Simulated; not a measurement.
# Zr, PBE: a self-consistent calculation at fixed positions

Program: an electronic-structure code (development build), plane waves with its own PAW datasets. The cell is a known structure type with other elements put in, then strained and with its atoms displaced. It was generated, and needn't be a real material.

## Input

Lengths are in Å, energies in eV and positions fractional. Keys for the starting density, mixing and convergence are left out.

```yaml
crystal:
  lattice:
    - [-1.544203, 1.498697, 1.583767]
    - [1.498442, -1.511632, 1.550942]
    - [1.571427, 1.538856, -1.596703]
  atoms:
    - { symbol: Zr, position: [0.996432, 0.045801, 0.014146] }
kpoints:
  mp_grid: { grid: [8, 8, 8], shift: [0.5, 0.0, 0.5] }
magnetization:
  spin_polarized: false
scf:
  occupations: { method: fermi_dirac }
  lower_state_search: "off"
hamiltonian:
  pseudopotentials: { kind: paw }
  xc: pbe
basis:
  ecutwfc: 420
```

## Result

- Free energy: -4182.2847 eV per cell, -4182.2847 eV per atom (its zero depends on the PAW datasets)
- Energy extrapolated to zero smearing: -4182.2740 eV per cell
- Valence electrons: 12
- k-points at the start of the run: 256
- Spin: not polarised

Electrons near each atom are the smooth valence density's integral over a sphere (radii in Å: Zr 1.40). The spheres may overlap, only waves up to 11 Å⁻¹ are summed, and the values aren't ionic charges.

| Atom | Electrons |
|---|---|
| Zr 1 | 11.13 |

Long-wave Fourier components of the smooth valence density, as its integral over the cell times exp(-iG·r), in electrons:

| h k l | d, Å | Re | Im |
|---|---|---|---|
| 1 0 -1 | 2.225 | 3.88 | 0.43 |
| 0 1 -1 | 2.190 | 3.70 | -0.75 |
| 0 0 1 | 2.178 | 3.73 | -0.33 |
| 1 0 0 | 2.172 | 3.72 | 0.08 |
| 0 1 0 | 2.161 | 3.51 | -1.04 |
| 1 -1 0 | 2.140 | 3.44 | 1.10 |
| 1 1 -1 | 1.567 | 1.59 | -0.28 |
| 1 -1 -1 | 1.534 | 1.38 | 0.58 |
| 1 -1 1 | 1.519 | 1.40 | 0.31 |
| 1 1 -2 | 1.288 | 0.62 | -0.05 |
| 1 0 -2 | 1.277 | 0.57 | 0.12 |
| 2 0 -1 | 1.273 | 0.57 | 0.08 |
| 0 1 -2 | 1.265 | 0.53 | -0.06 |
| 2 -1 -1 | 1.258 | 0.47 | 0.21 |

This state isn't known to be the ground state.
